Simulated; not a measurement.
# S4NbSn2, PBEsol: a self-consistent calculation at fixed positions

Program: an electronic-structure code (development build), plane waves with its own PAW datasets. The cell is a crystal's, with a point defect. It was generated, and needn't be a real material.

## Input

Lengths are in Å, energies in eV and positions fractional. Keys for the starting density, mixing and convergence are left out.

```yaml
crystal:
  lattice:
    - [3.14264, 0.005619, -0.099178]
    - [-1.566453, 2.946583, 0.101466]
    - [-0.518266, 0.31303, 18.172381]
  atoms:
    - { symbol: S, position: [0.982201, 0.991474, 0.155231] }
    - { symbol: S, position: [0.010235, 0.124777, 0.64984] }
    - { symbol: S, position: [0.927573, 0.005542, 0.348871] }
    - { symbol: S, position: [0.023909, 0.993132, 0.84326] }
    - { symbol: Nb, position: [0.377327, 0.746222, 0.241151] }
    - { symbol: Sn, position: [0.041946, 0.021816, 0.989862] }
    - { symbol: Sn, position: [0.931837, 0.956563, 0.491431] }
kpoints:
  mp_grid: { grid: [6, 6, 1], shift: [0.0, 0.0, 0.0] }
magnetization:
  spin_polarized: false
scf:
  occupations: { method: fermi_dirac }
  lower_state_search: "off"
hamiltonian:
  pseudopotentials: { kind: paw }
  xc: pbesol
total_charge: -1
basis:
  ecutwfc: 420
```

## Result

- Free energy: -19927.0989 eV per cell, -2846.7284 eV per atom (its zero depends on the PAW datasets)
- Energy extrapolated to zero smearing: -19927.0148 eV per cell
- Valence electrons: 66
- k-points at the start of the run: 20
- Spin: not polarised

Electrons near each atom are the smooth valence density's integral over a sphere (radii in Å: S 1.32, Nb 1.40, Sn 1.40). The spheres may overlap, only waves up to 11 Å⁻¹ are summed, and the values aren't ionic charges.

| Atom | Electrons |
|---|---|
| S 1 | 5.61 |
| S 2 | 4.88 |
| S 3 | 5.38 |
| S 4 | 4.95 |
| Nb 5 | 11.57 |
| Sn 6 | 12.19 |
| Sn 7 | 12.19 |

Long-wave Fourier components of the smooth valence density, as its integral over the cell times exp(-iG·r), in electrons:

| h k l | d, Å | Re | Im |
|---|---|---|---|
| 0 0 1 | 18.139 | 0.36 | -12.5 |
| 0 0 2 | 9.069 | 6.22 | 1.65 |
| 0 0 3 | 6.046 | -2.10 | 11.0 |
| 0 0 4 | 4.535 | 17.3 | 6.80 |
| 0 0 5 | 3.628 | 3.31 | -7.22 |
| 0 0 6 | 3.023 | 18.0 | 3.48 |
| 0 1 0 | 2.948 | 24.7 | 6.14 |
| 0 1 1 | 2.926 | 8.62 | -2.12 |
| 0 1 -1 | 2.894 | -7.49 | -1.16 |
| 0 1 2 | 2.833 | 11.3 | -2.54 |
| 1 0 0 | 2.776 | 18.3 | -2.30 |
| 0 1 -2 | 2.775 | 12.7 | -7.04 |
| 1 -1 0 | 2.765 | 18.7 | 6.88 |
| 1 -1 -1 | 2.762 | -4.60 | -7.34 |

This state isn't known to be the ground state.
